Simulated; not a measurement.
# Ni4Hf2, a composed functional +U: a self-consistent calculation at fixed positions

Program: an electronic-structure code (development build), plane waves with its own PAW datasets. The cell is strained, with displaced atoms. It was generated, and needn't be a real material.

## Input

Lengths are in Å, energies in eV and positions fractional. Keys for the starting density, mixing and convergence are left out.

```yaml
crystal:
  lattice:
    - [0.000709, 3.433599, 3.433291]
    - [3.436749, 0.001607, 3.432393]
    - [3.438827, 3.434779, -0.000471]
  atoms:
    - { symbol: Ni, position: [0.600536, 0.614557, 0.674378] }
    - { symbol: Ni, position: [0.115052, 0.647678, 0.586922] }
    - { symbol: Ni, position: [0.573229, 0.638972, 0.184437] }
    - { symbol: Ni, position: [0.601081, 0.111068, 0.659269] }
    - { symbol: Hf, position: [0.978312, 0.002412, 0.015853] }
    - { symbol: Hf, position: [0.24549, 0.275506, 0.234977] }
kpoints:
  mp_grid: { grid: [5, 5, 5], shift: [0.0, 0.5, 0.5] }
magnetization:
  spin_polarized: false
scf:
  occupations: { method: fermi_dirac }
  lower_state_search: "off"
hamiltonian:
  pseudopotentials: { kind: paw }
  xc: { exchange: rpbe, correlation: none }
  hubbard:
    projectors: all-electron-ortho-atomic
    sites: [{ species: Hf, l: d, u_eff: 6.05 }]
basis:
  ecutwfc: 420
```

## Result

- Free energy: -54452.6999 eV per cell, -9075.4500 eV per atom (its zero depends on the PAW datasets)
- Energy extrapolated to zero smearing: -54452.6522 eV per cell
- Valence electrons: 124
- k-points at the start of the run: 63
- Spin: not polarised

Electrons near each atom are the smooth valence density's integral over a sphere (radii in Å: Ni 1.38, Hf 1.40). The spheres may overlap, only waves up to 11 Å⁻¹ are summed, and the values aren't ionic charges.

| Atom | Electrons |
|---|---|
| Ni 1 | 18.17 |
| Ni 2 | 18.24 |
| Ni 3 | 18.28 |
| Ni 4 | 18.13 |
| Hf 5 | 23.98 |
| Hf 6 | 24.02 |

Eigenvalues of the Hubbard occupation matrices (for one spin):

- Hf 5 5d: 0.24 0.27 0.28 0.34 0.37
- Hf 6 5d: 0.25 0.26 0.29 0.36 0.37

Long-wave Fourier components of the smooth valence density, as its integral over the cell times exp(-iG·r), in electrons:

| h k l | d, Å | Re | Im |
|---|---|---|---|
| 0 0 1 | 3.967 | -0.13 | -1.75 |
| 1 1 1 | 3.967 | 1.03 | -2.25 |
| 1 0 0 | 3.966 | -6.28 | -2.69 |
| 0 1 0 | 3.964 | -1.79 | 3.94 |
| 0 1 1 | 3.437 | 6.13 | -2.06 |
| 1 0 1 | 3.433 | -6.75 | -2.10 |
| 1 1 0 | 3.433 | 4.34 | 5.08 |
| 1 1 2 | 2.430 | 30.7 | 12.7 |
| 1 0 -1 | 2.430 | 30.0 | 6.59 |
| 1 2 1 | 2.429 | 28.9 | -6.32 |
| 1 -1 0 | 2.428 | 28.2 | 7.63 |
| 2 1 1 | 2.428 | 29.1 | 3.06 |
| 0 1 -1 | 2.428 | 28.2 | -9.53 |
| 0 1 2 | 2.073 | 28.2 | 17.0 |

This state isn't known to be the ground state.
